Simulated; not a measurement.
# Bi4La2Au2, a composed functional: a self-consistent calculation at fixed positions

Program: an electronic-structure code (development build), plane waves with its own PAW datasets. The cell is strained, with displaced atoms. It was generated, and needn't be a real material.

## Input

Lengths are in Å, energies in eV and positions fractional. Keys for the starting density, mixing and convergence are left out.

```yaml
crystal:
  lattice:
    - [4.594646, -0.036566, 0.026487]
    - [-0.036566, 4.592, -0.028566]
    - [0.056927, -0.061396, 10.124605]
  atoms:
    - { symbol: Bi, position: [0.208666, 0.25968, 0.826571] }
    - { symbol: Bi, position: [0.808885, 0.725906, 0.178824] }
    - { symbol: La, position: [0.722504, 0.779501, 0.739661] }
    - { symbol: La, position: [0.294665, 0.224154, 0.214194] }
    - { symbol: Bi, position: [0.785939, 0.222528, 0.50498] }
    - { symbol: Bi, position: [0.240324, 0.71904, 0.486036] }
    - { symbol: Au, position: [0.805015, 0.213666, 0.025408] }
    - { symbol: Au, position: [0.239303, 0.785343, 0.967982] }
kpoints:
  mp_grid: { grid: [4, 4, 2], shift: [0.5, 0.5, 0.5] }
magnetization:
  spin_polarized: false
scf:
  occupations: { method: gaussian, width: 0.0104 }
  lower_state_search: "off"
hamiltonian:
  pseudopotentials: { kind: paw }
  xc: { exchange: r2scan, correlation: pbesol }
basis:
  ecutwfc: 500
```

## Result

- Free energy: -88612.3118 eV per cell, -11076.5390 eV per atom (its zero depends on the PAW datasets)
- Energy extrapolated to zero smearing: -88612.3115 eV per cell
- Valence electrons: 120
- k-points at the start of the run: 16
- Spin: not polarised

Electrons near each atom are the smooth valence density's integral over a sphere (radii in Å: Bi 1.40, La 1.40, Au 1.40). The spheres may overlap, only waves up to 11 Å⁻¹ are summed, and the values aren't ionic charges.

| Atom | Electrons |
|---|---|
| Bi 1 | 13.09 |
| Bi 2 | 13.04 |
| La 3 | 8.23 |
| La 4 | 8.26 |
| Bi 5 | 12.93 |
| Bi 6 | 12.91 |
| Au 7 | 18.06 |
| Au 8 | 18.03 |

Long-wave Fourier components of the smooth valence density, as its integral over the cell times exp(-iG·r), in electrons:

| h k l | d, Å | Re | Im |
|---|---|---|---|
| 0 0 1 | 10.123 | 21.8 | -0.03 |
| 0 0 2 | 5.062 | 24.9 | -1.16 |
| 1 0 0 | 4.594 | 13.2 | -1.36 |
| 0 1 0 | 4.591 | 6.61 | -0.17 |
| 1 0 1 | 4.201 | 15.3 | -3.74 |
| 0 1 -1 | 4.201 | 3.06 | -3.55 |
| 1 0 -1 | 4.166 | -4.46 | -1.71 |
| 0 1 1 | 4.162 | 8.63 | -0.73 |
| 0 1 -2 | 3.421 | 3.08 | -1.24 |
| 1 0 2 | 3.421 | 29.6 | -2.25 |
| 1 0 -2 | 3.383 | -17.0 | -0.17 |
| 0 1 2 | 3.380 | 6.52 | -1.41 |
| 0 0 3 | 3.374 | -14.9 | -0.19 |
| 1 -1 0 | 3.273 | -15.3 | 5.88 |

This state isn't known to be the ground state.
